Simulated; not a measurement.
# CdNi3N, PBE: a self-consistent calculation at fixed positions

Program: an electronic-structure code (development build), plane waves with its own PAW datasets. The cell is a known structure type with other elements put in, then strained and with its atoms displaced. It was generated, and needn't be a real material.

## Input

Lengths are in Å, energies in eV and positions fractional. Keys for the starting density, mixing and convergence are left out.

```yaml
crystal:
  lattice:
    - [3.955671, 0.007434, 0.051029]
    - [0.007434, 3.967219, 0.036636]
    - [0.051029, 0.036636, 3.905496]
  atoms:
    - { symbol: Cd, position: [0.013885, 0.026081, 0.00899] }
    - { symbol: Ni, position: [0.97645, 0.494121, 0.493213], spin: 2, spin_axis: [-0.7018, 0.59349, 0.39401] }
    - { symbol: Ni, position: [0.503183, 0.981954, 0.476953], spin: 2, spin_axis: [-0.17323, -0.66921, -0.7226] }
    - { symbol: Ni, position: [0.501782, 0.483523, 0.005758], spin: 2, spin_axis: [-0.26881, 0.47767, -0.83641] }
    - { symbol: "N", position: [0.509089, 0.488966, 0.479331] }
kpoints:
  mp_grid: { grid: [5, 5, 5], shift: [0.0, 0.5, 0.5] }
magnetization:
  noncollinear: true
  spin_orbit: false
scf:
  occupations: { method: fermi_dirac }
hamiltonian:
  pseudopotentials: { kind: paw }
  xc: pbe
basis:
  ecutwfc: 420
```

## Result

- Free energy: -26157.6341 eV per cell, -5231.5268 eV per atom (its zero depends on the PAW datasets)
- Energy extrapolated to zero smearing: -26157.5735 eV per cell
- Valence electrons: 79
- k-points at the start of the run: 125
- Spin: spinor wavefunctions, with every site's spin moment under 0.01 μB

Electrons near each atom are the smooth valence density's integral over a sphere (radii in Å: Cd 1.40, Ni 1.38, N 1.02). The spheres may overlap, only waves up to 11 Å⁻¹ are summed, and the values aren't ionic charges.

| Atom | Electrons |
|---|---|
| Cd 1 | 18.86 |
| Ni 2 | 17.89 |
| Ni 3 | 17.81 |
| Ni 4 | 17.94 |
| N 5 | 4.97 |

Long-wave Fourier components of the smooth valence density, as its integral over the cell times exp(-iG·r), in electrons:

| h k l | d, Å | Re | Im |
|---|---|---|---|
| 0 1 0 | 3.967 | -3.60 | -3.25 |
| 1 0 0 | 3.955 | -3.61 | 1.58 |
| 0 0 1 | 3.904 | -3.23 | -4.77 |
| 1 0 1 | 2.815 | 2.77 | -1.85 |
| 0 1 1 | 2.809 | 2.80 | -5.40 |
| 1 1 0 | 2.805 | 2.56 | -5.61 |
| 1 -1 0 | 2.796 | 2.77 | -0.63 |
| 0 1 -1 | 2.757 | 2.70 | -3.04 |
| 1 0 -1 | 2.743 | 2.46 | -4.81 |
| 1 1 1 | 2.313 | 42.2 | 2.43 |
| 1 -1 1 | 2.279 | 42.6 | 0.37 |
| 1 -1 -1 | 2.268 | 42.2 | -1.23 |
| 1 1 -1 | 2.245 | 42.0 | 0.79 |
| 0 2 0 | 1.983 | 41.4 | 2.60 |

This state isn't known to be the ground state.
